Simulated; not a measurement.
# Ni6Si2In2, PBE: a self-consistent calculation at fixed positions

Program: an electronic-structure code (development build), plane waves with its own PAW datasets. The cell is a known structure type with other elements put in, at an estimated volume. It was generated, and needn't be a real material.

## Input

Lengths are in Å, energies in eV and positions fractional. Keys for the starting density, mixing and convergence are left out.

```yaml
crystal:
  lattice:
    - [1.694617, 2.935158, 0.0]
    - [-1.694617, 2.935158, 0.0]
    - [0.0, 0.0, 12.327186]
  atoms:
    - { symbol: Ni, position: [0.3333, 0.3334, 0.0861] }
    - { symbol: Ni, position: [0.6666, 0.6667, 0.5861] }
    - { symbol: Ni, position: [0.3333, 0.3334, 0.4139] }
    - { symbol: Ni, position: [0.6667, 0.6667, 0.9139] }
    - { symbol: Ni, position: [0.0, 0.0, 0.25] }
    - { symbol: Ni, position: [0.0, 0.0, 0.75] }
    - { symbol: Si, position: [0.3333, 0.3334, 0.25] }
    - { symbol: Si, position: [0.6666, 0.6667, 0.75] }
    - { symbol: In, position: [0.0, 0.0, 0.0] }
    - { symbol: In, position: [0.0, 0.0, 0.5] }
kpoints:
  mp_grid: { grid: [6, 6, 2], shift: [0.0, 0.0, 0.5] }
magnetization:
  spin_polarized: false
scf:
  occupations: { method: fermi_dirac }
  lower_state_search: "off"
hamiltonian:
  pseudopotentials: { kind: paw }
  xc: pbe
basis:
  ecutwfc: 420
```

## Result

- Free energy: -47493.7138 eV per cell, -4749.3714 eV per atom (its zero depends on the PAW datasets)
- Energy extrapolated to zero smearing: -47493.6244 eV per cell
- Valence electrons: 142
- k-points at the start of the run: 36
- Spin: not polarised

Electrons near each atom are the smooth valence density's integral over a sphere (radii in Å: Ni 1.38, Si 1.40, In 1.40). The spheres may overlap, only waves up to 11 Å⁻¹ are summed, and the values aren't ionic charges.

| Atom | Electrons |
|---|---|
| Ni 1 | 18.47 |
| Ni 2 | 18.47 |
| Ni 3 | 18.47 |
| Ni 4 | 18.47 |
| Ni 5 | 18.51 |
| Ni 6 | 18.51 |
| Si 7 | 5.59 |
| Si 8 | 5.59 |
| In 9 | 12.57 |
| In 10 | 12.57 |

Long-wave Fourier components of the smooth valence density, as its integral over the cell times exp(-iG·r), in electrons:

| h k l | d, Å | Re | Im |
|---|---|---|---|
| 0 0 2 | 6.164 | 14.4 | 0.00 |
| 0 0 4 | 3.082 | 14.5 | 0.00 |
| 0 1 0 | 2.935 | 13.6 | 0.01 |
| 1 0 0 | 2.935 | 13.7 | 0.00 |
| 1 1 0 | 2.935 | 13.7 | 0.00 |
| 0 1 1 | 2.855 | -25.4 | 0.01 |
| 0 1 -1 | 2.855 | 25.4 | -0.01 |
| 1 0 1 | 2.855 | -25.4 | 0.00 |
| 1 0 -1 | 2.855 | 25.4 | 0.01 |
| 1 1 1 | 2.855 | 25.4 | 0.00 |
| 1 1 -1 | 2.855 | -25.4 | 0.01 |
| 0 1 2 | 2.650 | -23.4 | 0.00 |
| 0 1 -2 | 2.650 | -23.4 | 0.00 |
| 1 0 2 | 2.650 | -23.4 | 0.00 |

This state isn't known to be the ground state.
